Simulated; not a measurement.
# Ca4HgP2, PBE: a self-consistent calculation at fixed positions

Program: an electronic-structure code (development build), plane waves with its own PAW datasets. The cell is a known structure type with other elements put in, at an estimated volume. It was generated, and needn't be a real material.

## Input

Lengths are in Å, energies in eV and positions fractional. Keys for the starting density, mixing and convergence are left out.

```yaml
crystal:
  lattice:
    - [5.301188, 0.0, 0.0]
    - [-2.650594, 4.590969, 0.0]
    - [0.0, -3.060642, 8.978919]
  atoms:
    - { symbol: Ca, position: [0.2075, 0.415, 0.6225] }
    - { symbol: Ca, position: [0.7925, 0.585, 0.3775] }
    - { symbol: Hg, position: [0.0, 0.0, 0.0] }
    - { symbol: P, position: [0.0933, 0.1866, 0.2799] }
    - { symbol: P, position: [0.9067, 0.8134, 0.7201] }
    - { symbol: Ca, position: [0.4019, 0.8038, 0.2057] }
    - { symbol: Ca, position: [0.5981, 0.1962, 0.7943] }
kpoints:
  mp_grid: { grid: [4, 4, 2], shift: [0.0, 0.0, 0.5] }
magnetization:
  spin_polarized: false
scf:
  occupations: { method: fermi_dirac }
  lower_state_search: "off"
hamiltonian:
  pseudopotentials: { kind: paw }
  xc: pbe
basis:
  ecutwfc: 420
```

## Result

- Free energy: -22595.4452 eV per cell, -3227.9207 eV per atom (its zero depends on the PAW datasets)
- Energy extrapolated to zero smearing: -22595.3417 eV per cell
- Valence electrons: 70
- k-points at the start of the run: 10
- Spin: not polarised

Electrons near each atom are the smooth valence density's integral over a sphere (radii in Å: Ca 1.40, Hg 1.40, P 1.39). The spheres may overlap, only waves up to 11 Å⁻¹ are summed, and the values aren't ionic charges.

| Atom | Electrons |
|---|---|
| Ca 1 | 8.39 |
| Ca 2 | 8.39 |
| Hg 3 | 18.61 |
| P 4 | 4.40 |
| P 5 | 4.40 |
| Ca 6 | 8.36 |
| Ca 7 | 8.36 |

Long-wave Fourier components of the smooth valence density, as its integral over the cell times exp(-iG·r), in electrons:

| h k l | d, Å | Re | Im |
|---|---|---|---|
| 0 0 1 | 8.979 | 9.08 | 0.00 |
| 0 1 -1 | 4.526 | 13.4 | 0.00 |
| 1 0 0 | 4.526 | 13.4 | 0.00 |
| 1 -1 0 | 4.526 | 13.4 | 0.00 |
| 0 0 2 | 4.489 | -1.69 | 0.00 |
| 1 0 -1 | 4.345 | 10.7 | 0.00 |
| 1 -1 1 | 4.345 | 10.7 | 0.00 |
| 0 1 0 | 4.345 | 10.7 | 0.00 |
| 0 1 -2 | 3.793 | 6.96 | 0.00 |
| 1 0 1 | 3.793 | 6.95 | 0.00 |
| 1 -1 -1 | 3.793 | 6.95 | 0.00 |
| 1 0 -2 | 3.494 | 33.6 | 0.00 |
| 1 -1 2 | 3.494 | 33.6 | 0.00 |
| 0 1 1 | 3.494 | 33.6 | 0.00 |

This state isn't known to be the ground state.
